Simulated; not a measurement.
# V4Te4, PBE: a self-consistent calculation at fixed positions

Program: an electronic-structure code (development build), plane waves with its own PAW datasets. The cell is strained, with displaced atoms. It was generated, and needn't be a real material.

## Input

Lengths are in Å, energies in eV and positions fractional. Keys for the starting density, mixing and convergence are left out.

```yaml
crystal:
  lattice:
    - [5.896285, 3.430814, -0.129193]
    - [-2.002452, 3.494941, 0.069788]
    - [-0.154612, 0.035965, 5.805138]
  atoms:
    - { symbol: V, position: [0.010368, 0.030812, 0.996877] }
    - { symbol: V, position: [0.512812, 0.477358, 0.991917] }
    - { symbol: V, position: [0.990813, 0.996476, 0.505024] }
    - { symbol: V, position: [0.505482, 0.509062, 0.521468] }
    - { symbol: Te, position: [0.163478, 0.454035, 0.253497] }
    - { symbol: Te, position: [0.671595, 0.003439, 0.278989] }
    - { symbol: Te, position: [0.36721, 0.962941, 0.727962] }
    - { symbol: Te, position: [0.829706, 0.502851, 0.75316] }
kpoints:
  mp_grid: { grid: [3, 5, 3], shift: [0.0, 0.0, 0.0] }
magnetization:
  spin_polarized: false
scf:
  occupations: { method: fermi_dirac }
  lower_state_search: "off"
hamiltonian:
  pseudopotentials: { kind: paw }
  xc: pbe
basis:
  ecutwfc: 420
```

## Result

- Free energy: -39568.2665 eV per cell, -4946.0333 eV per atom (its zero depends on the PAW datasets)
- Energy extrapolated to zero smearing: -39568.0047 eV per cell
- Valence electrons: 116
- k-points at the start of the run: 23
- Spin: not polarised

Electrons near each atom are the smooth valence density's integral over a sphere (radii in Å: V 1.40, Te 1.40). The spheres may overlap, only waves up to 11 Å⁻¹ are summed, and the values aren't ionic charges.

| Atom | Electrons |
|---|---|
| V 1 | 12.20 |
| V 2 | 12.23 |
| V 3 | 12.31 |
| V 4 | 12.54 |
| Te 5 | 14.32 |
| Te 6 | 14.35 |
| Te 7 | 14.39 |
| Te 8 | 14.40 |

Long-wave Fourier components of the smooth valence density, as the integral over the cell of the density times exp(-iG·r), in electrons:

| h k l | d, Å | Re | Im |
|---|---|---|---|
| 1 0 0 | 6.818 | -2.09 | 3.55 |
| 0 0 1 | 5.799 | -4.29 | 2.81 |
| 1 0 -1 | 4.505 | 3.86 | 3.29 |
| 1 0 1 | 4.335 | 0.41 | -5.33 |
| 0 1 0 | 4.026 | 0.07 | -3.24 |
| 1 1 0 | 3.478 | 13.6 | -3.86 |
| 1 -1 0 | 3.455 | 15.1 | 3.83 |
| 2 0 0 | 3.409 | 19.0 | -0.98 |
| 0 1 1 | 3.365 | -9.08 | -5.91 |
| 0 1 -1 | 3.252 | 2.22 | -2.03 |
| 1 -1 -1 | 3.037 | -29.4 | 0.71 |
| 1 1 1 | 2.998 | 32.1 | 1.78 |
| 2 0 -1 | 2.990 | 33.8 | -7.90 |
| 1 1 -1 | 2.968 | -29.4 | -6.21 |

This state isn't known to be the ground state.
